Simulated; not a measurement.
# Bi2O2I2, r2SCAN: a self-consistent calculation at fixed positions

Program: an electronic-structure code (development build), plane waves with its own PAW datasets. The cell is strained, with displaced atoms. It was generated, and needn't be a real material.

## Input

Lengths are in Å, energies in eV and positions fractional. Keys for the starting density, mixing and convergence are left out.

```yaml
crystal:
  lattice:
    - [3.99824, 0.098391, -0.052985]
    - [0.098391, 4.028933, -0.049868]
    - [-0.121449, -0.114305, 9.157804]
  atoms:
    - { symbol: Bi, position: [0.259663, 0.259574, 0.166991] }
    - { symbol: Bi, position: [0.809403, 0.750649, 0.878889] }
    - { symbol: O, position: [0.21435, 0.725609, 0.015587] }
    - { symbol: O, position: [0.735678, 0.172592, 0.011197] }
    - { symbol: I, position: [0.21474, 0.30812, 0.667322] }
    - { symbol: I, position: [0.778094, 0.777166, 0.324828] }
kpoints:
  mp_grid: { grid: [5, 5, 2], shift: [0.5, 0.5, 0.5] }
magnetization:
  spin_polarized: false
scf:
  occupations: { method: fermi_dirac }
  lower_state_search: "off"
hamiltonian:
  pseudopotentials: { kind: paw }
  xc: r2scan
basis:
  ecutwfc: 500
```

## Result

- Free energy: -41015.1606 eV per cell, -6835.8601 eV per atom (its zero depends on the PAW datasets)
- Energy extrapolated to zero smearing: -41015.1606 eV per cell
- Valence electrons: 76
- k-points at the start of the run: 25
- Spin: not polarised

Electrons near each atom are the smooth valence density's integral over a sphere (radii in Å: Bi 1.40, O 0.95, I 1.40). The spheres may overlap, only waves up to 11 Å⁻¹ are summed, and the values aren't ionic charges.

| Atom | Electrons |
|---|---|
| Bi 1 | 12.53 |
| Bi 2 | 12.83 |
| O 3 | 5.70 |
| O 4 | 5.67 |
| I 5 | 15.14 |
| I 6 | 15.16 |

Long-wave Fourier components of the smooth valence density, as its integral over the cell times exp(-iG·r), in electrons:

| h k l | d, Å | Re | Im |
|---|---|---|---|
| 0 0 1 | 9.153 | 13.2 | -3.68 |
| 0 0 2 | 4.577 | -8.96 | -1.16 |
| 0 1 0 | 4.024 | -1.31 | 1.19 |
| 1 0 0 | 3.994 | 8.57 | -0.41 |
| 0 1 -1 | 3.717 | -3.09 | 8.01 |
| 1 0 -1 | 3.695 | -5.55 | -0.87 |
| 0 1 1 | 3.652 | 8.05 | -2.23 |
| 1 0 1 | 3.627 | 6.64 | 5.33 |
| 0 1 -2 | 3.059 | 33.5 | -1.08 |
| 0 0 3 | 3.051 | 16.0 | 5.34 |
| 1 0 -2 | 3.048 | 30.0 | 1.01 |
| 0 1 2 | 2.987 | -27.8 | 8.29 |
| 1 0 2 | 2.972 | -31.7 | 6.01 |
| 1 1 0 | 2.906 | -25.7 | 12.5 |

This state isn't known to be the ground state.
